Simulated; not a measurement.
# Sr3V2O8, r2SCAN: a self-consistent calculation at fixed positions

Program: an electronic-structure code (development build), plane waves with its own PAW datasets. The cell is strained, with displaced atoms. It was generated, and needn't be a real material.

## Input

Lengths are in Å, energies in eV and positions fractional. Keys for the starting density, mixing and convergence are left out.

```yaml
crystal:
  lattice:
    - [2.64893422, 1.45471282, 6.49599515]
    - [-2.89705497, 1.49186707, 6.59108621]
    - [-0.09188382, -3.29397886, 6.62768301]
  atoms:
    - { symbol: Sr, position: [0.00213092, 0.0057009, 0.99693844] }
    - { symbol: Sr, position: [0.80452676, 0.80117108, 0.78885293] }
    - { symbol: Sr, position: [0.1991014, 0.20146178, 0.20786499] }
    - { symbol: V, position: [0.59230225, 0.58716098, 0.60078753] }
    - { symbol: V, position: [0.41194858, 0.39797398, 0.40443047] }
    - { symbol: O, position: [0.67283005, 0.67399102, 0.67919696] }
    - { symbol: O, position: [0.32403773, 0.32209964, 0.32553018] }
    - { symbol: O, position: [0.73392173, 0.23632967, 0.73159734] }
    - { symbol: O, position: [0.72984396, 0.7307765, 0.23928939] }
    - { symbol: O, position: [0.24609661, 0.72527594, 0.73206365] }
    - { symbol: O, position: [0.26906724, 0.76116617, 0.26773519] }
    - { symbol: O, position: [0.75694886, 0.26690719, 0.27608835] }
    - { symbol: O, position: [0.26925625, 0.27715364, 0.75064713] }
kpoints:
  mp_grid: { grid: [4, 4, 4], shift: [0.0, 0.5, 0.0] }
magnetization:
  spin_polarized: false
scf:
  occupations: { method: methfessel_paxton, width: 0.0331 }
  lower_state_search: "off"
hamiltonian:
  pseudopotentials: { kind: paw }
  xc: r2scan
basis:
  ecutwfc: 500
```

## Result

- Free energy: -21066.5364 eV per cell, -1620.5028 eV per atom (its zero depends on the PAW datasets)
- Energy extrapolated to zero smearing: -21066.5364 eV per cell
- Valence electrons: 104
- k-points at the start of the run: 32
- Spin: not polarised

Electrons near each atom are the smooth valence density's integral over a sphere (radii in Å: Sr 1.40, V 1.40, O 0.95). The spheres may overlap, only waves up to 11 Å⁻¹ are summed, and the values aren't ionic charges.

| Atom | Electrons |
|---|---|
| Sr 1 | 8.05 |
| Sr 2 | 8.05 |
| Sr 3 | 8.06 |
| V 4 | 16.07 |
| V 5 | 16.22 |
| O 6 | 5.84 |
| O 7 | 5.87 |
| O 8 | 5.84 |
| O 9 | 5.79 |
| O 10 | 5.90 |
| O 11 | 5.78 |
| O 12 | 5.91 |
| O 13 | 5.85 |

Long-wave Fourier components of the smooth valence density, as its integral over the cell times exp(-iG·r), in electrons:

| h k l | d, Å | Re | Im |
|---|---|---|---|
| 1 1 1 | 6.566 | 1.16 | 0.04 |
| 0 1 0 | 4.697 | -13.1 | -1.08 |
| 0 0 1 | 4.669 | -13.7 | 0.52 |
| 1 0 0 | 4.579 | -13.2 | 0.05 |
| 0 1 1 | 4.369 | 7.01 | 0.28 |
| 1 0 1 | 4.310 | 7.51 | -0.06 |
| 1 1 0 | 4.230 | 8.48 | 0.37 |
| 1 1 2 | 3.487 | -14.8 | 0.67 |
| 1 2 1 | 3.466 | -15.1 | -1.22 |
| 2 1 1 | 3.344 | -15.0 | -0.61 |
| 2 2 2 | 3.283 | -23.1 | -0.75 |
| 1 2 2 | 3.109 | 20.4 | 0.27 |
| 2 1 2 | 3.033 | 19.9 | -0.43 |
| 2 2 1 | 2.984 | 19.8 | -0.12 |

This state isn't known to be the ground state.
